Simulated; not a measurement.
# ZnCl, PBE: a self-consistent calculation at fixed positions

Program: an electronic-structure code (development build), plane waves with its own PAW datasets. The cell is a known structure type with other elements put in, at an estimated volume. It was generated, and needn't be a real material.

## Input

Lengths are in Å, energies in eV and positions fractional. Keys for the starting density, mixing and convergence are left out.

```yaml
crystal:
  lattice:
    - [3.487944, 0.0, 0.0]
    - [0.0, 3.487944, 0.0]
    - [0.0, 0.0, 3.487944]
  atoms:
    - { symbol: Zn, position: [0.5, 0.5, 0.5] }
    - { symbol: Cl, position: [0.0, 0.0, 0.0] }
kpoints:
  mp_grid: { grid: [5, 5, 5], shift: [0.0, 0.0, 0.0] }
magnetization:
  spin_polarized: false
scf:
  occupations: { method: cold, width: 0.1841 }
  lower_state_search: "off"
hamiltonian:
  pseudopotentials: { kind: paw }
  xc: pbe
basis:
  ecutwfc: 420
```

## Result

- Free energy: -4398.7341 eV per cell, -2199.3671 eV per atom (its zero depends on the PAW datasets)
- Energy extrapolated to zero smearing: -4398.7324 eV per cell
- Valence electrons: 19
- k-points at the start of the run: 10
- Spin: not polarised

Electrons near each atom are the smooth valence density's integral over a sphere (radii in Å: Zn 1.40, Cl 1.28). The spheres may overlap, only waves up to 11 Å⁻¹ are summed, and the values aren't ionic charges.

| Atom | Electrons |
|---|---|
| Zn 1 | 10.73 |
| Cl 2 | 6.12 |

Long-wave Fourier components of the smooth valence density, as its integral over the cell times exp(-iG·r), in electrons:

| h k l | d, Å | Re | Im |
|---|---|---|---|
| 0 0 1 | 3.488 | -4.81 | 0.00 |
| 0 1 0 | 3.488 | -4.81 | 0.00 |
| 1 0 0 | 3.488 | -4.81 | 0.00 |
| 0 1 1 | 2.466 | 9.95 | 0.00 |
| 0 1 -1 | 2.466 | 9.95 | 0.00 |
| 1 0 1 | 2.466 | 9.95 | 0.00 |
| 1 0 -1 | 2.466 | 9.95 | 0.00 |
| 1 1 0 | 2.466 | 9.95 | 0.00 |
| 1 -1 0 | 2.466 | 9.95 | 0.00 |
| 1 1 1 | 2.014 | -5.10 | 0.00 |
| 1 1 -1 | 2.014 | -5.10 | 0.00 |
| 1 -1 1 | 2.014 | -5.10 | 0.00 |
| 1 -1 -1 | 2.014 | -5.10 | 0.00 |
| 0 0 2 | 1.744 | 6.46 | 0.00 |

This state isn't known to be the ground state.
